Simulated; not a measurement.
# Sb8Te6, PBEsol: a self-consistent calculation at fixed positions

Program: an electronic-structure code (development build), plane waves with its own PAW datasets. The cell is a slab in vacuum. It was generated, and needn't be a real material.

## Input

Lengths are in Å, energies in eV and positions fractional. Keys for the starting density, mixing and convergence are left out.

```yaml
crystal:
  lattice:
    - [7.474357, 0.0, 0.0]
    - [-2.825991, -26.659944, 0.0]
    - [0.0, 0.0, 17.09051198]
  atoms:
    - { symbol: Sb, position: [0.933406, 0.041948, 0.50205112] }
    - { symbol: Sb, position: [0.573962, 0.958337, 0.49975426] }
    - { symbol: Sb, position: [0.288144, 0.098065, 0.49773456] }
    - { symbol: Sb, position: [0.225225, 0.902176, 0.499327] }
    - { symbol: Sb, position: [0.011424, 0.249352, 0.49931932] }
    - { symbol: Sb, position: [0.506663, 0.7565, 0.50011031] }
    - { symbol: Sb, position: [0.705867, 0.391985, 0.50129364] }
    - { symbol: Sb, position: [0.791037, 0.610488, 0.49735198] }
    - { symbol: Te, position: [0.649395, 0.187311, 0.4999267] }
    - { symbol: Te, position: [0.867165, 0.815397, 0.50025901] }
    - { symbol: Te, position: [0.355389, 0.319605, 0.50168948] }
    - { symbol: Te, position: [0.145396, 0.682035, 0.50038258] }
    - { symbol: Te, position: [0.063099, 0.45337, 0.50264802] }
    - { symbol: Te, position: [0.440318, 0.551345, 0.49919645] }
kpoints:
  mp_grid: { grid: [3, 1, 1], shift: [0.0, 0.0, 0.0] }
magnetization:
  spin_polarized: false
scf:
  occupations: { method: fermi_dirac, width: 0.0571 }
  lower_state_search: "off"
hamiltonian:
  pseudopotentials: { kind: paw }
  xc: pbesol
efield:
  axis: 3
  dipole_correction: true
basis:
  ecutwfc: 420
```

## Result

- Free energy: -92654.6696 eV per cell, -6618.1907 eV per atom (its zero depends on the PAW datasets)
- Energy extrapolated to zero smearing: -92654.5332 eV per cell
- Valence electrons: 216
- k-points at the start of the run: 2
- Spin: not polarised

Electrons near each atom are the smooth valence density's integral over a sphere (radii in Å: Sb 1.40, Te 1.40). The spheres may overlap, only waves up to 11 Å⁻¹ are summed, and the values aren't ionic charges.

| Atom | Electrons |
|---|---|
| Sb 1 | 12.84 |
| Sb 2 | 12.85 |
| Sb 3 | 12.82 |
| Sb 4 | 12.83 |
| Sb 5 | 12.79 |
| Sb 6 | 12.78 |
| Sb 7 | 12.78 |
| Sb 8 | 12.79 |
| Te 9 | 13.88 |
| Te 10 | 13.89 |
| Te 11 | 13.91 |
| Te 12 | 13.89 |
| Te 13 | 13.87 |
| Te 14 | 13.88 |

Long-wave Fourier components of the smooth valence density, as the integral over the cell of the density times exp(-iG·r), in electrons:

| h k l | d, Å | Re | Im |
|---|---|---|---|
| 0 1 0 | 26.660 | -0.47 | 0.53 |
| 0 0 1 | 17.090 | -212 | 0.12 |
| 0 1 1 | 14.388 | 0.79 | -0.74 |
| 0 1 -1 | 14.388 | 0.16 | -0.30 |
| 0 2 0 | 13.330 | -4.80 | 0.73 |
| 0 2 1 | 10.511 | 4.03 | -0.62 |
| 0 2 -1 | 10.511 | 5.39 | -0.81 |
| 0 3 0 | 8.887 | 5.99 | 0.83 |
| 0 0 2 | 8.545 | 199 | -0.23 |
| 0 1 2 | 8.137 | -1.06 | 0.91 |
| 0 1 -2 | 8.137 | 0.12 | 0.09 |
| 0 3 1 | 7.885 | -5.29 | -0.65 |
| 0 3 -1 | 7.885 | -6.48 | -0.98 |
| 1 0 0 | 7.433 | -0.10 | -0.81 |

This state isn't known to be the ground state.
